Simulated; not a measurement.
# Co5Ho, r2SCAN: a self-consistent calculation at fixed positions

Program: an electronic-structure code (development build), plane waves with its own PAW datasets. The cell is a slab in vacuum. It was generated, and needn't be a real material.

## Input

Lengths are in Å, energies in eV and positions fractional. Keys for the starting density, mixing and convergence are left out.

```yaml
crystal:
  lattice:
    - [6.167364, 0.0, 0.0]
    - [-0.488026, -6.195348, 0.0]
    - [0.0, 0.0, 18.28936726]
  atoms:
    - { symbol: Co, position: [0.249457, 0.286873, 0.51482013] }
    - { symbol: Co, position: [0.561348, 0.404528, 0.46475091] }
    - { symbol: Co, position: [0.771566, 0.752726, 0.53240963] }
    - { symbol: Ho, position: [0.254655, 0.731371, 0.53524909] }
    - { symbol: Co, position: [0.541466, 0.034234, 0.52385995] }
    - { symbol: Co, position: [0.968718, 0.380939, 0.5347568] }
kpoints:
  mp_grid: { grid: [3, 3, 1], shift: [0.0, 0.5, 0.0] }
magnetization:
  spin_polarized: false
scf:
  occupations: { method: fermi_dirac }
  lower_state_search: standard
hamiltonian:
  pseudopotentials: { kind: paw }
  xc: r2scan
efield:
  axis: 3
  dipole_correction: true
basis:
  ecutwfc: 500
```

## Result

- Free energy: -36970.3469 eV per cell, -6161.7245 eV per atom (its zero depends on the PAW datasets)
- Energy extrapolated to zero smearing: -36969.9005 eV per cell
- Valence electrons: 106
- k-points at the start of the run: 5
- Spin: not polarised

Electrons near each atom are the smooth valence density's integral over a sphere (radii in Å: Co 1.39, Ho 1.40). The spheres may overlap, only waves up to 11 Å⁻¹ are summed, and the values aren't ionic charges.

| Atom | Electrons |
|---|---|
| Co 1 | 17.09 |
| Co 2 | 16.26 |
| Co 3 | 16.19 |
| Ho 4 | 18.95 |
| Co 5 | 16.43 |
| Co 6 | 16.80 |

Long-wave Fourier components of the smooth valence density, as its integral over the cell times exp(-iG·r), in electrons:

| h k l | d, Å | Re | Im |
|---|---|---|---|
| 0 0 1 | 18.289 | -103 | 12.0 |
| 0 0 2 | 9.145 | 94.3 | -22.7 |
| 0 1 0 | 6.195 | -14.5 | -4.32 |
| 1 0 0 | 6.148 | -12.7 | -5.45 |
| 0 0 3 | 6.096 | -81.3 | 31.4 |
| 0 1 1 | 5.868 | 9.20 | 6.33 |
| 0 1 -1 | 5.868 | 18.7 | 2.69 |
| 1 0 1 | 5.828 | 14.7 | 9.87 |
| 1 0 -1 | 5.828 | 10.2 | 0.98 |
| 0 1 2 | 5.129 | -3.32 | -8.55 |
| 0 1 -2 | 5.129 | -21.3 | -1.52 |
| 1 0 2 | 5.102 | -16.1 | -13.8 |
| 1 0 -2 | 5.102 | -7.49 | 3.06 |
| 0 0 4 | 4.572 | 65.8 | -37.5 |

This state isn't known to be the ground state.
